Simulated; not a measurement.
# Li4Fe2Si2O8, a composed functional: a self-consistent calculation at fixed positions

Program: an electronic-structure code (development build), plane waves with its own PAW datasets. The cell is strained, with displaced atoms. It was generated, and needn't be a real material.

## Input

Lengths are in Å, energies in eV and positions fractional. Keys for the starting density, mixing and convergence are left out.

```yaml
crystal:
  lattice:
    - [6.072122, 0.076272, 0.033788]
    - [0.065019, 5.576467, -0.011862]
    - [0.026762, -0.011022, 4.76553]
  atoms:
    - { symbol: Li, position: [0.256148, 0.333778, 0.013188] }
    - { symbol: Li, position: [0.257635, 0.677419, 0.510993] }
    - { symbol: Li, position: [0.758482, 0.330848, 0.009738] }
    - { symbol: Li, position: [0.755729, 0.68133, 0.498391] }
    - { symbol: Fe, position: [0.500224, 0.818602, 0.997306] }
    - { symbol: Fe, position: [0.003825, 0.180304, 0.50022] }
    - { symbol: Si, position: [0.006085, 0.837094, 0.009767] }
    - { symbol: Si, position: [0.495947, 0.168342, 0.494911] }
    - { symbol: O, position: [0.23233, 0.679922, 0.903785] }
    - { symbol: O, position: [0.282422, 0.325758, 0.40293] }
    - { symbol: O, position: [0.772329, 0.68663, 0.896235] }
    - { symbol: O, position: [0.733053, 0.30955, 0.392619] }
    - { symbol: O, position: [0.003053, 0.123542, 0.926227] }
    - { symbol: O, position: [0.510604, 0.877261, 0.416389] }
    - { symbol: O, position: [0.510549, 0.167425, 0.834643] }
    - { symbol: O, position: [0.994325, 0.824629, 0.352346] }
kpoints:
  mp_grid: { grid: [3, 3, 4], shift: [0.5, 0.5, 0.5] }
magnetization:
  spin_polarized: false
scf:
  occupations: { method: fermi_dirac }
  lower_state_search: "off"
hamiltonian:
  pseudopotentials: { kind: paw }
  xc: { exchange: { b88: 0.43, pbe: 0.57 }, correlation: lyp }
basis:
  ecutwfc: 420
```

## Result

- Free energy: -15623.7660 eV per cell, -976.4854 eV per atom (its zero depends on the PAW datasets)
- Energy extrapolated to zero smearing: -15623.5013 eV per cell
- Valence electrons: 100
- k-points at the start of the run: 18
- Spin: not polarised

Electrons near each atom are the smooth valence density's integral over a sphere (radii in Å: Li 1.40, Fe 1.40, Si 1.40, O 0.95). The spheres may overlap, only waves up to 11 Å⁻¹ are summed, and the values aren't ionic charges.

| Atom | Electrons |
|---|---|
| Li 1 | 3.75 |
| Li 2 | 3.78 |
| Li 3 | 3.91 |
| Li 4 | 4.08 |
| Fe 5 | 16.12 |
| Fe 6 | 15.96 |
| Si 7 | 6.48 |
| Si 8 | 6.86 |
| O 9 | 5.85 |
| O 10 | 5.88 |
| O 11 | 5.81 |
| O 12 | 5.83 |
| O 13 | 5.82 |
| O 14 | 5.83 |
| O 15 | 5.85 |
| O 16 | 5.86 |

Long-wave Fourier components of the smooth valence density, as its integral over the cell times exp(-iG·r), in electrons:

| h k l | d, Å | Re | Im |
|---|---|---|---|
| 1 0 0 | 6.071 | -0.31 | 0.46 |
| 0 1 0 | 5.575 | 14.2 | 0.29 |
| 0 0 1 | 4.765 | -0.29 | -0.23 |
| 1 1 0 | 4.157 | -0.20 | -15.1 |
| 1 -1 0 | 4.058 | 0.30 | 17.0 |
| 1 0 1 | 3.769 | -16.3 | -2.31 |
| 1 0 -1 | 3.728 | -16.9 | 2.20 |
| 0 1 -1 | 3.631 | 0.31 | 21.0 |
| 0 1 1 | 3.614 | -0.91 | 21.6 |
| 1 1 1 | 3.139 | -5.31 | -2.36 |
| 1 1 -1 | 3.126 | -5.73 | 0.12 |
| 1 -1 1 | 3.106 | -6.95 | -0.81 |
| 1 -1 -1 | 3.073 | -7.00 | 1.81 |
| 2 0 0 | 3.035 | 17.8 | 0.12 |

This state isn't known to be the ground state.
